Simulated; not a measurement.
# K2YbF6Pr, PBE +U: a self-consistent calculation at fixed positions

Program: an electronic-structure code (development build), plane waves with its own PAW datasets. The cell is a slab in vacuum. It was generated, and needn't be a real material.

## Input

Lengths are in Å, energies in eV and positions fractional. Keys for the starting density, mixing and convergence are left out.

```yaml
crystal:
  lattice:
    - [6.348335, 0.0, 0.0]
    - [3.331793, -5.45158, 0.0]
    - [0.0, 0.0, 13.478318]
  atoms:
    - { symbol: K, position: [0.297194, 0.293015, 0.047701], spin: 0.0 }
    - { symbol: K, position: [0.93989, 0.986329, 0.228565], spin: 0.0 }
    - { symbol: Yb, position: [0.268394, 0.322094, 0.322527], spin: 1.0 }
    - { symbol: F, position: [0.795705, 0.277979, 0.041407], spin: 0.0 }
    - { symbol: F, position: [0.438436, 0.459144, 0.237742], spin: 0.0 }
    - { symbol: F, position: [0.436608, 0.997434, 0.235238], spin: 0.0 }
    - { symbol: F, position: [0.805716, 0.807994, 0.039803], spin: 0.0 }
    - { symbol: F, position: [0.263417, 0.815689, 0.045851], spin: 0.0 }
    - { symbol: F, position: [0.966488, 0.460055, 0.234372], spin: 0.0 }
    - { symbol: Pr, position: [0.616982, 0.644456, 0.140047], spin: -2.0 }
kpoints:
  mp_grid: { grid: [4, 4, 1], shift: [0.5, 0.0, 0.0] }
magnetization:
  spin_polarized: true
scf:
  occupations: { method: fermi_dirac, width: 0.0115 }
hamiltonian:
  pseudopotentials: { kind: paw }
  xc: pbe
  hubbard:
    projectors: all-electron-ortho-atomic
    sites:
      - { species: Pr, l: f, u: 5.31, j: 0.5 }
      - { species: Yb, l: f, u: 4.91, j: 0.56 }
basis:
  ecutwfc: 420
```

## Result

- Free energy: -28667.0619 eV per cell, -2866.7062 eV per atom (its zero depends on the PAW datasets)
- Energy extrapolated to zero smearing: -28667.0618 eV per cell
- Valence electrons: 97
- k-points at the start of the run: 8
- Spin: collinear
- Total spin moment of the cell: about -2.0 μB

Electrons near each atom are the smooth valence density's integral over a sphere (radii in Å: K 1.40, Yb 1.40, F 0.96, Pr 1.40). The spheres may overlap, only waves up to 11 Å⁻¹ are summed, and the values aren't ionic charges. The spin moments are the program's own, from other spheres that don't overlap.

| Atom | Electrons | Spin moment, μB |
|---|---|---|
| K 1 | 7.78 | 0.00 |
| K 2 | 7.80 | 0.00 |
| Yb 3 | 22.47 | 0.00 |
| F 4 | 6.64 | 0.01 |
| F 5 | 6.75 | 0.00 |
| F 6 | 6.74 | 0.00 |
| F 7 | 6.64 | 0.01 |
| F 8 | 6.65 | 0.01 |
| F 9 | 6.77 | 0.00 |
| Pr 10 | 10.37 | -1.89 |

Long-wave Fourier components of the smooth valence density, as its integral over the cell times exp(-iG·r), in electrons:

| h k l | d, Å | Re | Im |
|---|---|---|---|
| 0 0 1 | 13.478 | 29.0 | -67.6 |
| 0 0 2 | 6.739 | -18.5 | -13.4 |
| 1 1 0 | 5.555 | -17.6 | 5.32 |
| 0 1 0 | 5.452 | -11.9 | -14.8 |
| 1 0 0 | 5.417 | -6.90 | -16.0 |
| 1 1 1 | 5.136 | 13.1 | 7.66 |
| 1 1 -1 | 5.136 | 3.31 | -24.8 |
| 0 1 1 | 5.054 | -11.2 | 22.6 |
| 0 1 -1 | 5.054 | 16.8 | 0.46 |
| 1 0 1 | 5.026 | -16.5 | 18.7 |
| 1 0 -1 | 5.026 | 14.1 | 6.06 |
| 0 0 3 | 4.493 | 21.9 | 5.41 |
| 1 1 2 | 4.286 | -3.09 | -17.6 |
| 1 1 -2 | 4.286 | 26.8 | 8.30 |

This state isn't known to be the ground state. An open f shell has many self-consistent states, and a run often ends in a higher one.
